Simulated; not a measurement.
# Ge2Se3SAl2, a composed functional: a self-consistent calculation at fixed positions

Program: an electronic-structure code (development build), plane waves with its own PAW datasets. The cell is a crystal's, with a point defect. It was generated, and needn't be a real material.

## Input

Lengths are in Å, energies in eV and positions fractional. Keys for the starting density, mixing and convergence are left out.

```yaml
crystal:
  lattice:
    - [-0.027512, -0.108319, 6.138022]
    - [3.857418, -4.040731, 3.120951]
    - [3.820508, 3.976309, -3.156319]
  atoms:
    - { symbol: Ge, position: [0.204388, 0.023709, 0.978879] }
    - { symbol: Ge, position: [0.731899, 0.011371, 0.000219] }
    - { symbol: Se, position: [0.620807, 0.508064, 0.817386] }
    - { symbol: Se, position: [0.180854, 0.164101, 0.493406] }
    - { symbol: Se, position: [0.313328, 0.525822, 0.164621] }
    - { symbol: S, position: [0.83245, 0.830386, 0.500036] }
    - { symbol: Al, position: [0.71069, 0.534801, 0.490355] }
    - { symbol: Al, position: [0.283193, 0.482998, 0.518699] }
kpoints:
  mp_grid: { grid: [4, 3, 4], shift: [0.0, 0.0, 0.5] }
magnetization:
  spin_polarized: false
scf:
  occupations: { method: fermi_dirac }
  lower_state_search: "off"
hamiltonian:
  pseudopotentials: { kind: paw }
  xc: { exchange: r2scan, correlation: pbe }
total_charge: -1
basis:
  ecutwfc: 500
```

## Result

- Free energy: -27017.7640 eV per cell, -3377.2205 eV per atom (its zero depends on the PAW datasets)
- Energy extrapolated to zero smearing: -27017.6991 eV per cell
- Valence electrons: 89
- k-points at the start of the run: 24
- Spin: not polarised

Electrons near each atom are the smooth valence density's integral over a sphere (radii in Å: Ge 1.40, Se 1.40, S 1.32, Al 1.40). The spheres may overlap, only waves up to 11 Å⁻¹ are summed, and the values aren't ionic charges.

| Atom | Electrons |
|---|---|
| Ge 1 | 12.46 |
| Ge 2 | 12.47 |
| Se 3 | 15.40 |
| Se 4 | 15.13 |
| Se 5 | 15.23 |
| S 6 | 5.36 |
| Al 7 | 2.26 |
| Al 8 | 2.74 |

Long-wave Fourier components of the smooth valence density, as its integral over the cell times exp(-iG·r), in electrons:

| h k l | d, Å | Re | Im |
|---|---|---|---|
| 0 1 0 | 5.554 | 2.42 | -7.44 |
| 0 0 1 | 5.461 | 15.0 | 1.84 |
| 1 1 -1 | 4.932 | -1.30 | 6.60 |
| 1 0 -1 | 4.815 | 6.02 | 10.7 |
| 1 1 0 | 4.771 | 7.97 | -5.65 |
| 1 0 0 | 4.766 | -5.92 | -11.3 |
| 0 1 -1 | 3.952 | 2.99 | 6.01 |
| 0 1 1 | 3.838 | 4.86 | 6.58 |
| 1 2 -1 | 3.102 | 20.8 | -1.31 |
| 1 1 -2 | 3.081 | -32.5 | -5.89 |
| 2 1 -1 | 3.067 | 15.4 | -0.96 |
| 1 2 0 | 3.033 | -28.0 | 0.54 |
| 1 -1 0 | 3.029 | 27.3 | 3.17 |
| 1 0 -2 | 3.025 | 26.1 | -6.03 |

This state isn't known to be the ground state.
